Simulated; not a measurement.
# Yb2Se2, r2SCAN +U: a self-consistent calculation at fixed positions

Program: an electronic-structure code (development build), plane waves with its own PAW datasets. The cell matches entry 1539317 of the Crystallography Open Database, at 0.968 times its volume per atom.

## Input

Lengths are in Å, energies in eV and positions fractional. Keys for the starting density, mixing and convergence are left out.

```yaml
crystal:
  lattice:
    - [0.0, 5.81529241, 5.81529241]
    - [2.9076462, 0.0, 2.9076462]
    - [2.9076462, 2.9076462, 0.0]
  atoms:
    - { symbol: Yb, position: [0.25, 0.5, 0.5] }
    - { symbol: Yb, position: [0.75, 0.5, 0.5] }
    - { symbol: Se, position: [0.0, 0.0, 0.0] }
    - { symbol: Se, position: [0.5, 0.0, 0.0] }
kpoints:
  mp_grid: { grid: [3, 5, 5], shift: [0.0, 0.5, 0.5] }
magnetization:
  spin_polarized: true
scf:
  occupations: { method: gaussian, width: 0.0105 }
hamiltonian:
  pseudopotentials: { kind: paw }
  xc: r2scan
  hubbard:
    projectors: all-electron-ortho-atomic
    sites: [{ species: Yb, l: f, u_eff: 6.22 }]
basis:
  ecutwfc: 500
```

## Result

- Free energy: -38576.3439 eV per cell, -9644.0860 eV per atom (its zero depends on the PAW datasets)
- Energy extrapolated to zero smearing: -38576.3439 eV per cell
- Valence electrons: 80
- k-points at the start of the run: 24
- Spin: collinear, with every site's spin moment under 0.01 μB

Electrons near each atom are the smooth valence density's integral over a sphere (radii in Å: Yb 1.40, Se 1.40). The spheres may overlap, only waves up to 11 Å⁻¹ are summed, and the values aren't ionic charges.

| Atom | Electrons |
|---|---|
| Yb 1 | 22.10 |
| Yb 2 | 22.10 |
| Se 3 | 15.20 |
| Se 4 | 15.20 |

Long-wave Fourier components of the smooth valence density, as its integral over the cell times exp(-iG·r), in electrons:

| h k l | d, Å | Re | Im |
|---|---|---|---|
| 2 0 0 | 3.357 | -11.7 | 0.00 |
| 0 1 0 | 3.357 | -11.7 | 0.00 |
| 0 0 1 | 3.357 | -11.7 | 0.00 |
| 2 1 1 | 3.357 | -11.7 | 0.00 |
| 0 1 1 | 2.908 | 54.1 | 0.00 |
| 2 0 1 | 2.908 | 54.1 | 0.00 |
| 2 1 0 | 2.908 | 54.1 | 0.00 |
| 2 0 -1 | 2.056 | 40.7 | 0.00 |
| 2 -1 0 | 2.056 | 40.7 | 0.00 |
| 4 1 1 | 2.056 | 40.7 | 0.00 |
| 0 1 -1 | 2.056 | 40.7 | 0.00 |
| 2 1 2 | 2.056 | 40.7 | 0.00 |
| 2 2 1 | 2.056 | 40.7 | 0.00 |
| 2 -1 -1 | 1.753 | -7.18 | 0.00 |

This state isn't known to be the ground state.
